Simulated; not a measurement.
# CrO4Cl4H6, PBE: a self-consistent calculation at fixed positions

Program: an electronic-structure code (development build), plane waves with its own PAW datasets. The cell is a known structure type with other elements put in, then strained and with its atoms displaced. It was generated, and needn't be a real material.

## Input

Lengths are in Å, energies in eV and positions fractional. Keys for the starting density, mixing and convergence are left out.

```yaml
crystal:
  lattice:
    - [5.200114, 0.050555, -0.016505]
    - [1.255823, 6.44924, -0.000485]
    - [1.6875, 1.133836, 6.749127]
  atoms:
    - { symbol: Cr, position: [0.010851, 0.993979, 0.001635] }
    - { symbol: O, position: [0.363651, 0.248715, 0.113415] }
    - { symbol: O, position: [0.650642, 0.756007, 0.885482] }
    - { symbol: O, position: [0.376123, 0.737516, 0.655788] }
    - { symbol: O, position: [0.620836, 0.264432, 0.35118] }
    - { symbol: Cl, position: [0.375389, 0.811542, 0.820454] }
    - { symbol: Cl, position: [0.595199, 0.192721, 0.188891] }
    - { symbol: Cl, position: [0.983483, 0.263398, 0.731628] }
    - { symbol: Cl, position: [0.998276, 0.746333, 0.26975] }
    - { symbol: H, position: [0.144861, 0.791655, 0.384747] }
    - { symbol: H, position: [0.880272, 0.212569, 0.627898] }
    - { symbol: H, position: [0.131592, 0.570421, 0.233161] }
    - { symbol: H, position: [0.877462, 0.42905, 0.777778] }
    - { symbol: H, position: [0.20516, 0.295572, 0.65259] }
    - { symbol: H, position: [0.779575, 0.713016, 0.360846] }
kpoints:
  mp_grid: { grid: [4, 3, 3], shift: [0.5, 0.0, 0.0] }
magnetization:
  spin_polarized: false
scf:
  occupations: { method: fermi_dirac }
  lower_state_search: "off"
hamiltonian:
  pseudopotentials: { kind: paw }
  xc: pbe
basis:
  ecutwfc: 420
```

## Result

- Free energy: -10027.4961 eV per cell, -668.4997 eV per atom (its zero depends on the PAW datasets)
- Energy extrapolated to zero smearing: -10027.3099 eV per cell
- Valence electrons: 72
- k-points at the start of the run: 18
- Spin: not polarised

Electrons near each atom are the smooth valence density's integral over a sphere (radii in Å: Cr 1.40, O 0.95, Cl 1.28, H 0.66). The spheres may overlap, only waves up to 11 Å⁻¹ are summed, and the values aren't ionic charges.

| Atom | Electrons |
|---|---|
| Cr 1 | 13.46 |
| O 2 | 6.04 |
| O 3 | 5.72 |
| O 4 | 6.13 |
| O 5 | 6.09 |
| Cl 6 | 8.62 |
| Cl 7 | 9.24 |
| Cl 8 | 7.25 |
| Cl 9 | 7.05 |
| H 10 | 0.75 |
| H 11 | 0.98 |
| H 12 | 0.82 |
| H 13 | 0.92 |
| H 14 | 0.92 |
| H 15 | 0.89 |

Long-wave Fourier components of the smooth valence density, as its integral over the cell times exp(-iG·r), in electrons:

| h k l | d, Å | Re | Im |
|---|---|---|---|
| 0 0 1 | 6.754 | 16.3 | -0.03 |
| 0 1 0 | 6.350 | 14.2 | 0.59 |
| 0 1 1 | 5.058 | 2.45 | 0.44 |
| 1 0 0 | 4.986 | 2.17 | -0.80 |
| 1 0 1 | 4.474 | 11.3 | -0.20 |
| 0 1 -1 | 4.289 | 24.5 | 0.89 |
| 1 1 0 | 4.267 | 13.2 | 0.32 |
| 1 1 1 | 4.189 | 30.1 | 0.24 |
| 1 0 -1 | 3.667 | 1.47 | -1.61 |
| 1 -1 0 | 3.648 | 3.06 | -2.21 |
| 0 0 2 | 3.377 | -5.83 | 0.43 |
| 1 -1 1 | 3.288 | -5.16 | -2.17 |
| 1 1 -1 | 3.216 | -22.4 | -0.57 |
| 0 1 2 | 3.207 | 0.45 | 0.60 |

This state isn't known to be the ground state.
